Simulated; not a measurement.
# Ge4Ru4Yb2, PBE: a self-consistent calculation at fixed positions

Program: an electronic-structure code (development build), plane waves with its own PAW datasets. The cell is strained, with displaced atoms. It was generated, and needn't be a real material.

## Input

Lengths are in Å, energies in eV and positions fractional. Keys for the starting density, mixing and convergence are left out.

```yaml
crystal:
  lattice:
    - [-2.223348, 6.45943, 5.223073]
    - [4.201784, -0.133479, 0.066954]
    - [1.956389, 1.864984, -4.965839]
  atoms:
    - { symbol: Ge, position: [0.152789, 0.314114, 0.41249] }
    - { symbol: Ge, position: [0.691601, 0.356118, 0.956579] }
    - { symbol: Ge, position: [0.295313, 0.660402, 0.025846] }
    - { symbol: Ge, position: [0.804961, 0.617498, 0.592144] }
    - { symbol: Ru, position: [0.407824, 0.262715, 0.92389] }
    - { symbol: Ru, position: [0.865835, 0.199449, 0.335166] }
    - { symbol: Ru, position: [0.099916, 0.741178, 0.594758] }
    - { symbol: Ru, position: [0.631977, 0.71763, 0.174243] }
    - { symbol: Yb, position: [0.986223, 0.959129, 0.003836] }
    - { symbol: Yb, position: [0.498333, 0.950106, 0.543521] }
kpoints:
  mp_grid: { grid: [3, 5, 4], shift: [0.0, 0.0, 0.0] }
magnetization:
  spin_polarized: false
scf:
  occupations: { method: fermi_dirac }
  lower_state_search: "off"
hamiltonian:
  pseudopotentials: { kind: paw }
  xc: pbe
basis:
  ecutwfc: 420
```

## Result

- Free energy: -68286.7252 eV per cell, -6828.6725 eV per atom (its zero depends on the PAW datasets)
- Energy extrapolated to zero smearing: -68286.5157 eV per cell
- Valence electrons: 168
- k-points at the start of the run: 31
- Spin: not polarised

Electrons near each atom are the smooth valence density's integral over a sphere (radii in Å: Ge 1.40, Ru 1.40, Yb 1.40). The spheres may overlap, only waves up to 11 Å⁻¹ are summed, and the values aren't ionic charges.

| Atom | Electrons |
|---|---|
| Ge 1 | 13.50 |
| Ge 2 | 13.96 |
| Ge 3 | 13.35 |
| Ge 4 | 13.59 |
| Ru 5 | 15.31 |
| Ru 6 | 15.67 |
| Ru 7 | 15.39 |
| Ru 8 | 15.44 |
| Yb 9 | 22.06 |
| Yb 10 | 21.99 |

Long-wave Fourier components of the smooth valence density, as its integral over the cell times exp(-iG·r), in electrons:

| h k l | d, Å | Re | Im |
|---|---|---|---|
| 1 0 0 | 7.851 | 2.95 | 8.12 |
| 0 0 1 | 5.080 | 4.01 | -3.09 |
| 1 0 -1 | 5.054 | -12.9 | 6.52 |
| 2 0 0 | 3.925 | 13.6 | -1.57 |
| 0 1 0 | 3.921 | 10.5 | 8.85 |
| 1 -1 -1 | 3.827 | -1.59 | -1.01 |
| 1 -1 0 | 3.779 | 1.66 | -1.88 |
| 1 0 1 | 3.758 | 4.39 | -6.31 |
| 2 0 -1 | 3.727 | 0.45 | 4.46 |
| 0 1 1 | 3.555 | -11.2 | -6.83 |
| 2 -1 -1 | 3.336 | -3.89 | -2.43 |
| 1 1 0 | 3.288 | 4.62 | -1.42 |
| 2 -1 0 | 3.051 | 32.5 | 2.83 |
| 1 1 1 | 2.858 | 33.2 | 9.79 |

This state isn't known to be the ground state.
